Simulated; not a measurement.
# O6K4C2, PBEsol: a self-consistent calculation at fixed positions

Program: an electronic-structure code (development build), plane waves with its own PAW datasets. The cell is strained, with displaced atoms. It was generated, and needn't be a real material.

## Input

Lengths are in Å, energies in eV and positions fractional. Keys for the starting density, mixing and convergence are left out.

```yaml
crystal:
  lattice:
    - [5.539507, -0.023921, -0.01329]
    - [2.790661, -4.928163, -0.00182]
    - [0.82744, 0.003277, -6.775504]
  atoms:
    - { symbol: O, position: [0.201845, 0.586967, 0.254735] }
    - { symbol: O, position: [0.806258, 0.402718, 0.747969] }
    - { symbol: K, position: [0.336121, 0.329222, 0.750895] }
    - { symbol: K, position: [0.666594, 0.664803, 0.243579] }
    - { symbol: O, position: [0.565794, 0.215783, 0.290221] }
    - { symbol: O, position: [0.215861, 0.2053, 0.198431] }
    - { symbol: O, position: [0.430955, 0.782526, 0.707759] }
    - { symbol: O, position: [0.778736, 0.783867, 0.794108] }
    - { symbol: K, position: [0.991089, 0.997281, 0.487892] }
    - { symbol: K, position: [0.005114, 0.98776, 0.001618] }
    - { symbol: C, position: [0.320084, 0.327287, 0.248822] }
    - { symbol: C, position: [0.680767, 0.66131, 0.746833] }
kpoints:
  mp_grid: { grid: [4, 4, 3], shift: [0.5, 0.5, 0.5] }
magnetization:
  spin_polarized: false
scf:
  occupations: { method: fermi_dirac, width: 0.0404 }
  lower_state_search: "off"
hamiltonian:
  pseudopotentials: { kind: paw }
  xc: pbesol
basis:
  ecutwfc: 420
```

## Result

- Free energy: -9927.6250 eV per cell, -827.3021 eV per atom (its zero depends on the PAW datasets)
- Energy extrapolated to zero smearing: -9927.6250 eV per cell
- Valence electrons: 80
- k-points at the start of the run: 24
- Spin: not polarised

Electrons near each atom are the smooth valence density's integral over a sphere (radii in Å: O 0.95, K 1.40, C 1.06). The spheres may overlap, only waves up to 11 Å⁻¹ are summed, and the values aren't ionic charges.

| Atom | Electrons |
|---|---|
| O 1 | 5.98 |
| O 2 | 5.98 |
| K 3 | 7.85 |
| K 4 | 7.85 |
| O 5 | 6.02 |
| O 6 | 6.12 |
| O 7 | 6.00 |
| O 8 | 6.19 |
| K 9 | 7.90 |
| K 10 | 7.90 |
| C 11 | 6.66 |
| C 12 | 6.82 |

Long-wave Fourier components of the smooth valence density, as its integral over the cell times exp(-iG·r), in electrons:

| h k l | d, Å | Re | Im |
|---|---|---|---|
| 0 0 1 | 6.774 | 0.52 | -0.57 |
| 0 1 0 | 4.916 | -0.10 | 0.24 |
| 1 1 0 | 4.816 | -1.17 | 0.18 |
| 1 0 0 | 4.780 | 0.02 | 0.07 |
| 1 1 1 | 4.140 | 5.66 | -1.18 |
| 1 0 1 | 4.122 | -6.39 | -0.99 |
| 0 1 -1 | 3.982 | 7.61 | 0.87 |
| 0 1 1 | 3.975 | -7.06 | -0.50 |
| 1 1 -1 | 3.740 | -12.6 | -0.01 |
| 1 0 -1 | 3.720 | 12.1 | -0.03 |
| 0 0 2 | 3.387 | -31.0 | -0.10 |
| 1 1 2 | 2.922 | 12.3 | 1.83 |
| 1 0 2 | 2.917 | 13.1 | 0.75 |
| 1 2 0 | 2.826 | 19.2 | 0.99 |

This state isn't known to be the ground state.
